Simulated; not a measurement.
# In4C10O2, a composed functional: a self-consistent calculation at fixed positions

Program: an electronic-structure code (development build), plane waves with its own PAW datasets. The cell is a known structure type with other elements put in, then strained and with its atoms displaced. It was generated, and needn't be a real material.

## Input

Lengths are in Å, energies in eV and positions fractional. Keys for the starting density, mixing and convergence are left out.

```yaml
crystal:
  lattice:
    - [4.29154, 3.116233, -0.008537]
    - [4.268582, -3.084577, -0.026147]
    - [-0.783681, -3.123146, -6.893615]
  atoms:
    - { symbol: In, position: [0.735436, 0.025982, 0.688948] }
    - { symbol: In, position: [0.283078, 0.943326, 0.323043] }
    - { symbol: In, position: [0.987718, 0.505551, 0.499288] }
    - { symbol: In, position: [0.510974, 0.484278, 0.999565] }
    - { symbol: C, position: [0.771362, 0.265237, 0.499849] }
    - { symbol: C, position: [0.252628, 0.714231, 0.537884] }
    - { symbol: C, position: [0.160467, 0.399807, 0.758606] }
    - { symbol: C, position: [0.867928, 0.602071, 0.247651] }
    - { symbol: C, position: [0.098793, 0.87419, 0.806528] }
    - { symbol: C, position: [0.345529, 0.693808, 0.217052] }
    - { symbol: C, position: [0.922208, 0.125239, 0.21671] }
    - { symbol: C, position: [0.68545, 0.305744, 0.797277] }
    - { symbol: C, position: [0.653089, 0.816624, 0.848224] }
    - { symbol: C, position: [0.369434, 0.184095, 0.142945] }
    - { symbol: O, position: [0.719141, 0.769862, 0.512691] }
    - { symbol: O, position: [0.286409, 0.195189, 0.485912] }
kpoints:
  mp_grid: { grid: [4, 4, 3], shift: [0.0, 0.5, 0.5] }
magnetization:
  spin_polarized: false
scf:
  occupations: { method: fermi_dirac }
  lower_state_search: "off"
hamiltonian:
  pseudopotentials: { kind: paw }
  xc: { exchange: { slater: 0.26, b88: 0.74 }, correlation: lyp }
basis:
  ecutwfc: 420
```

## Result

- Free energy: -25762.3510 eV per cell, -1610.1469 eV per atom (its zero depends on the PAW datasets)
- Energy extrapolated to zero smearing: -25762.1986 eV per cell
- Valence electrons: 104
- k-points at the start of the run: 24
- Spin: not polarised

Electrons near each atom are the smooth valence density's integral over a sphere (radii in Å: In 1.40, C 1.06, O 0.95). The spheres may overlap, only waves up to 11 Å⁻¹ are summed, and the values aren't ionic charges.

| Atom | Electrons |
|---|---|
| In 1 | 13.80 |
| In 2 | 13.76 |
| In 3 | 14.15 |
| In 4 | 11.74 |
| C 5 | 3.67 |
| C 6 | 3.53 |
| C 7 | 3.53 |
| C 8 | 3.57 |
| C 9 | 3.73 |
| C 10 | 3.79 |
| C 11 | 3.75 |
| C 12 | 3.58 |
| C 13 | 3.55 |
| C 14 | 3.34 |
| O 15 | 5.95 |
| O 16 | 5.77 |

Long-wave Fourier components of the smooth valence density, as its integral over the cell times exp(-iG·r), in electrons:

| h k l | d, Å | Re | Im |
|---|---|---|---|
| 0 0 1 | 6.888 | -19.3 | 1.01 |
| 1 0 -1 | 4.830 | 0.78 | -0.59 |
| 0 1 0 | 4.787 | 0.43 | 1.48 |
| 1 0 0 | 4.623 | -2.66 | 1.55 |
| 0 1 1 | 4.611 | -3.60 | -2.01 |
| 1 1 0 | 4.255 | -2.01 | -1.06 |
| 1 1 -1 | 3.808 | 39.7 | 2.33 |
| 1 0 -2 | 3.512 | -12.4 | 0.54 |
| 0 1 -1 | 3.483 | -9.30 | -2.52 |
| 1 1 1 | 3.458 | 2.53 | 2.35 |
| 0 0 2 | 3.444 | 4.63 | 1.05 |
| 0 1 2 | 3.286 | -27.2 | -0.67 |
| 1 0 1 | 3.281 | -30.0 | 0.98 |
| 1 -1 -1 | 3.100 | 28.2 | -1.90 |

This state isn't known to be the ground state.
